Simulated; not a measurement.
# SeBi, a composed functional: a self-consistent calculation at fixed positions

Program: an electronic-structure code (development build), plane waves with its own PAW datasets. The cell is a known structure type with other elements put in, then strained and with its atoms displaced. It was generated, and needn't be a real material.

## Input

Lengths are in Å, energies in eV and positions fractional. Keys for the starting density, mixing and convergence are left out.

```yaml
crystal:
  lattice:
    - [0.012138, 3.061435, 2.995514]
    - [3.060835, -0.001822, 3.009473]
    - [3.062302, 3.076861, -0.003288]
  atoms:
    - { symbol: Se, position: [0.51282, 0.497894, 0.509781] }
    - { symbol: Bi, position: [0.038796, 0.978815, 0.047325] }
kpoints:
  mp_grid: { grid: [5, 5, 5], shift: [0.0, 0.0, 0.0] }
magnetization:
  spin_polarized: false
scf:
  occupations: { method: cold, width: 0.0245 }
  lower_state_search: "off"
hamiltonian:
  pseudopotentials: { kind: paw }
  xc:
    exchange: { pbe: { weight: 1.0, kappa: 1.195, mu: 0.1294 } }
    correlation: lyp
basis:
  ecutwfc: 420
```

## Result

- Free energy: -17646.7923 eV per cell, -8823.3961 eV per atom (its zero depends on the PAW datasets)
- Energy extrapolated to zero smearing: -17646.7919 eV per cell
- Valence electrons: 31
- k-points at the start of the run: 63
- Spin: not polarised

Electrons near each atom are the smooth valence density's integral over a sphere (radii in Å: Se 1.40, Bi 1.40). The spheres may overlap, only waves up to 11 Å⁻¹ are summed, and the values aren't ionic charges.

| Atom | Electrons |
|---|---|
| Se 1 | 14.91 |
| Bi 2 | 12.72 |

Long-wave Fourier components of the smooth valence density, as its integral over the cell times exp(-iG·r), in electrons:

| h k l | d, Å | Re | Im |
|---|---|---|---|
| 0 0 1 | 3.521 | -3.17 | -1.93 |
| 0 1 0 | 3.519 | -2.86 | 1.05 |
| 1 1 1 | 3.516 | -3.44 | -2.08 |
| 1 0 0 | 3.498 | -3.02 | -1.23 |
| 1 0 1 | 3.070 | 17.9 | -5.70 |
| 0 1 1 | 3.055 | 18.9 | -1.83 |
| 1 1 0 | 3.004 | 18.7 | -1.60 |
| 1 1 2 | 2.171 | 12.1 | -4.87 |
| 1 -1 0 | 2.161 | 13.0 | -2.64 |
| 0 1 -1 | 2.153 | 12.9 | 2.71 |
| 1 2 1 | 2.146 | 13.0 | -2.31 |
| 2 1 1 | 2.141 | 12.1 | -4.73 |
| 1 0 -1 | 2.138 | 13.2 | 0.11 |
| 1 0 2 | 1.851 | -4.49 | -1.34 |

This state isn't known to be the ground state.
